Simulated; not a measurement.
# Se4CdGa2, revPBE: a self-consistent calculation at fixed positions

Program: an electronic-structure code (development build), plane waves with its own PAW datasets. The cell is a known structure type with other elements put in, at an estimated volume. It was generated, and needn't be a real material.

## Input

Lengths are in Å, energies in eV and positions fractional. Keys for the starting density, mixing and convergence are left out.

```yaml
crystal:
  lattice:
    - [0.0, 5.805406, 0.0]
    - [5.805406, 0.0, 0.0]
    - [2.902703, 2.902703, -5.502658]
  atoms:
    - { symbol: Se, position: [0.382, 0.361, 0.766] }
    - { symbol: Se, position: [0.639, 0.148, 0.234] }
    - { symbol: Se, position: [0.852, 0.873, 0.766] }
    - { symbol: Se, position: [0.127, 0.618, 0.234] }
    - { symbol: Cd, position: [0.25, 0.75, 0.5] }
    - { symbol: Ga, position: [0.75, 0.25, 0.5] }
    - { symbol: Ga, position: [0.0, 0.0, 0.0] }
kpoints:
  mp_grid: { grid: [4, 4, 3], shift: [0.5, 0.5, 0.5] }
magnetization:
  spin_polarized: false
scf:
  occupations: { method: gaussian, width: 0.0368 }
  lower_state_search: "off"
hamiltonian:
  pseudopotentials: { kind: paw }
  xc: revpbe
basis:
  ecutwfc: 420
```

## Result

- Free energy: -37732.1856 eV per cell, -5390.3122 eV per atom (its zero depends on the PAW datasets)
- Energy extrapolated to zero smearing: -37732.1856 eV per cell
- Valence electrons: 110
- k-points at the start of the run: 24
- Spin: not polarised

Electrons near each atom are the smooth valence density's integral over a sphere (radii in Å: Se 1.40, Cd 1.40, Ga 1.40). The spheres may overlap, only waves up to 11 Å⁻¹ are summed, and the values aren't ionic charges.

| Atom | Electrons |
|---|---|
| Se 1 | 15.06 |
| Se 2 | 15.06 |
| Se 3 | 15.06 |
| Se 4 | 15.06 |
| Cd 5 | 18.82 |
| Ga 6 | 12.04 |
| Ga 7 | 12.03 |

Long-wave Fourier components of the smooth valence density, as its integral over the cell times exp(-iG·r), in electrons:

| h k l | d, Å | Re | Im |
|---|---|---|---|
| 0 0 1 | 5.503 | -11.7 | 0.00 |
| 0 1 0 | 5.135 | 9.91 | 3.54 |
| 0 1 1 | 5.135 | 9.91 | -3.54 |
| 1 0 0 | 5.135 | 9.91 | -3.54 |
| 1 0 1 | 5.135 | 9.91 | 3.54 |
| 1 1 1 | 4.105 | -15.9 | 0.00 |
| 1 -1 0 | 4.105 | -15.9 | 0.00 |
| 1 1 0 | 3.290 | 33.2 | 45.7 |
| 1 1 2 | 3.290 | 33.2 | -45.7 |
| 1 -1 1 | 3.290 | 33.2 | 45.7 |
| 1 -1 -1 | 3.290 | 33.2 | -45.7 |
| 0 1 2 | 3.101 | 9.76 | 6.98 |
| 0 1 -1 | 3.101 | 9.76 | -6.98 |
| 1 0 2 | 3.101 | 9.76 | -6.98 |

This state isn't known to be the ground state.
